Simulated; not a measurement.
# Yb2Ti2O6, LDA +U: a self-consistent calculation at fixed positions

Program: an electronic-structure code (development build), plane waves with its own PAW datasets. The cell is a known structure type with other elements put in, at an estimated volume. It was generated, and needn't be a real material.

## Input

Lengths are in Å, energies in eV and positions fractional. Keys for the starting density, mixing and convergence are left out.

```yaml
crystal:
  lattice:
    - [3.81951259, 3.81951259, 0.0]
    - [0.0, 3.81951259, 3.81951259]
    - [3.81951259, 0.0, 3.81951259]
  atoms:
    - { symbol: Yb, position: [0.25, 0.25, 0.25], spin: 1.0 }
    - { symbol: Yb, position: [0.75, 0.75, 0.75], spin: 1.0 }
    - { symbol: Ti, position: [0.0, 0.0, 0.0], spin: 1.0 }
    - { symbol: Ti, position: [0.5, 0.5, 0.5], spin: 1.0 }
    - { symbol: O, position: [0.25, 0.75, 0.25], spin: 0.0 }
    - { symbol: O, position: [0.75, 0.25, 0.75], spin: 0.0 }
    - { symbol: O, position: [0.25, 0.25, 0.75], spin: 0.0 }
    - { symbol: O, position: [0.75, 0.75, 0.25], spin: 0.0 }
    - { symbol: O, position: [0.25, 0.75, 0.75], spin: 0.0 }
    - { symbol: O, position: [0.75, 0.25, 0.25], spin: 0.0 }
kpoints:
  mp_grid: { grid: [4, 4, 4], shift: [0.0, 0.0, 0.0] }
magnetization:
  spin_polarized: true
scf:
  occupations: { method: fermi_dirac }
  lower_state_search: "off"
hamiltonian:
  pseudopotentials: { kind: paw }
  xc: lda
  hubbard:
    projectors: all-electron-ortho-atomic
    sites:
      - { species: Ti, l: d, u: 2.75, j: 0.81 }
      - { species: Yb, l: f, u: 7.07, j: 0.48 }
basis:
  ecutwfc: 420
```

## Result

- Free energy: -35366.0524 eV per cell, -3536.6052 eV per atom (its zero depends on the PAW datasets)
- Energy extrapolated to zero smearing: -35366.0487 eV per cell
- Valence electrons: 108
- k-points at the start of the run: 8
- Spin: collinear, with every site's spin moment under 0.01 μB

Electrons near each atom are the smooth valence density's integral over a sphere (radii in Å: Yb 1.40, Ti 1.40, O 0.95). The spheres may overlap, only waves up to 11 Å⁻¹ are summed, and the values aren't ionic charges.

| Atom | Electrons |
|---|---|
| Yb 1 | 22.10 |
| Yb 2 | 22.10 |
| Ti 3 | 12.52 |
| Ti 4 | 12.52 |
| O 5 | 5.75 |
| O 6 | 5.75 |
| O 7 | 5.75 |
| O 8 | 5.75 |
| O 9 | 5.75 |
| O 10 | 5.75 |

Long-wave Fourier components of the smooth valence density, as the integral over the cell of the density times exp(-iG·r), in electrons:

| h k l | d, Å | Re | Im |
|---|---|---|---|
| 0 1 1 | 3.820 | -10.3 | 0.00 |
| 1 0 1 | 3.820 | -10.3 | 0.00 |
| 1 1 0 | 3.820 | -10.3 | 0.00 |
| 1 2 1 | 2.701 | 35.8 | 0.00 |
| 2 1 1 | 2.701 | 35.8 | 0.00 |
| 0 1 -1 | 2.701 | 35.8 | 0.00 |
| 1 0 -1 | 2.701 | 35.8 | 0.00 |
| 1 1 2 | 2.701 | 35.8 | 0.00 |
| 1 -1 0 | 2.701 | 35.8 | 0.00 |
| 0 0 2 | 2.205 | -36.4 | 0.00 |
| 0 2 0 | 2.205 | -36.4 | 0.00 |
| 2 0 0 | 2.205 | -36.4 | 0.00 |
| 2 2 2 | 2.205 | -36.4 | 0.00 |
| 0 2 2 | 1.910 | 48.8 | 0.00 |

This state isn't known to be the ground state.
